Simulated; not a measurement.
# Ti4Bi2Rh2O12B, r2SCAN: a self-consistent calculation at fixed positions

Program: an electronic-structure code (development build), plane waves with its own PAW datasets. The cell is a crystal's, with a point defect. It was generated, and needn't be a real material.

## Input

Lengths are in Å, energies in eV and positions fractional. Keys for the starting density, mixing and convergence are left out.

```yaml
crystal:
  lattice:
    - [2.720405, 1.617176, 4.387421]
    - [-5.46739, -3.186754, 4.386868]
    - [2.769706, -4.873975, -0.022338]
  atoms:
    - { symbol: Ti, position: [0.495885, 0.244088, 0.978522] }
    - { symbol: Ti, position: [0.997145, 0.752309, 0.484114] }
    - { symbol: Ti, position: [0.483222, 0.727223, 0.998763] }
    - { symbol: Ti, position: [0.01297, 0.230172, 0.500186] }
    - { symbol: Bi, position: [0.988242, 0.998092, 0.983911] }
    - { symbol: Bi, position: [0.527726, 0.510547, 0.510993] }
    - { symbol: Rh, position: [0.023638, 0.508184, 0.994231] }
    - { symbol: Rh, position: [0.52737, 0.005464, 0.497195] }
    - { symbol: O, position: [0.76405, 0.970894, 0.29854] }
    - { symbol: O, position: [0.24896, 0.484642, 0.786366] }
    - { symbol: O, position: [0.515039, 0.222991, 0.449062] }
    - { symbol: O, position: [0.004795, 0.753106, 0.966158] }
    - { symbol: O, position: [0.195393, 0.517758, 0.242253] }
    - { symbol: O, position: [0.713449, 0.020049, 0.761495] }
    - { symbol: O, position: [0.752354, 0.520376, 0.241576] }
    - { symbol: O, position: [0.238055, 0.005163, 0.723233] }
    - { symbol: O, position: [0.026758, 0.269258, 0.029783] }
    - { symbol: O, position: [0.507233, 0.764777, 0.544792] }
    - { symbol: O, position: [0.284874, 0.982216, 0.27471] }
    - { symbol: O, position: [0.779633, 0.489611, 0.761467] }
    - { symbol: B, position: [0.15751, 0.686563, 0.140806] }
kpoints:
  mp_grid: { grid: [4, 3, 3], shift: [0.0, 0.5, 0.5] }
magnetization:
  spin_polarized: false
scf:
  occupations: { method: gaussian, width: 0.0725 }
  lower_state_search: "off"
hamiltonian:
  pseudopotentials: { kind: paw }
  xc: r2scan
basis:
  ecutwfc: 500
```

## Result

- Free energy: -54622.1203 eV per cell, -2601.0533 eV per atom (its zero depends on the PAW datasets)
- Energy extrapolated to zero smearing: -54622.0958 eV per cell
- Valence electrons: 187
- k-points at the start of the run: 19
- Spin: not polarised

Electrons near each atom are the smooth valence density's integral over a sphere (radii in Å: Ti 1.40, Bi 1.40, Rh 1.40, O 0.95, B 1.15). The spheres may overlap, only waves up to 11 Å⁻¹ are summed, and the values aren't ionic charges.

| Atom | Electrons |
|---|---|
| Ti 1 | 10.30 |
| Ti 2 | 10.57 |
| Ti 3 | 10.71 |
| Ti 4 | 10.29 |
| Bi 5 | 13.72 |
| Bi 6 | 13.61 |
| Rh 7 | 19.31 |
| Rh 8 | 18.94 |
| O 9 | 5.88 |
| O 10 | 5.90 |
| O 11 | 5.88 |
| O 12 | 6.14 |
| O 13 | 6.15 |
| O 14 | 5.95 |
| O 15 | 5.80 |
| O 16 | 5.77 |
| O 17 | 5.79 |
| O 18 | 5.86 |
| O 19 | 5.77 |
| O 20 | 5.89 |
| B 21 | 5.49 |

Long-wave Fourier components of the smooth valence density, as its integral over the cell times exp(-iG·r), in electrons:

| h k l | d, Å | Re | Im |
|---|---|---|---|
| 0 1 0 | 7.699 | 0.25 | 5.05 |
| 0 0 1 | 5.605 | 0.81 | 0.82 |
| 1 0 0 | 5.408 | 2.80 | -0.83 |
| 0 1 1 | 4.545 | -12.2 | 1.79 |
| 0 1 -1 | 4.518 | -17.8 | 0.57 |
| 1 -1 0 | 4.465 | -10.4 | 1.64 |
| 1 1 0 | 4.387 | -8.66 | 5.76 |
| 1 0 -1 | 3.921 | 31.9 | -5.97 |
| 1 0 1 | 3.864 | 29.4 | -11.1 |
| 0 2 0 | 3.849 | 29.5 | -8.22 |
| 1 -1 -1 | 3.519 | -0.31 | -0.74 |
| 1 1 -1 | 3.469 | -0.03 | 3.13 |
| 1 -1 1 | 3.466 | -3.08 | 5.01 |
| 1 1 1 | 3.441 | 3.36 | 7.02 |

This state isn't known to be the ground state.
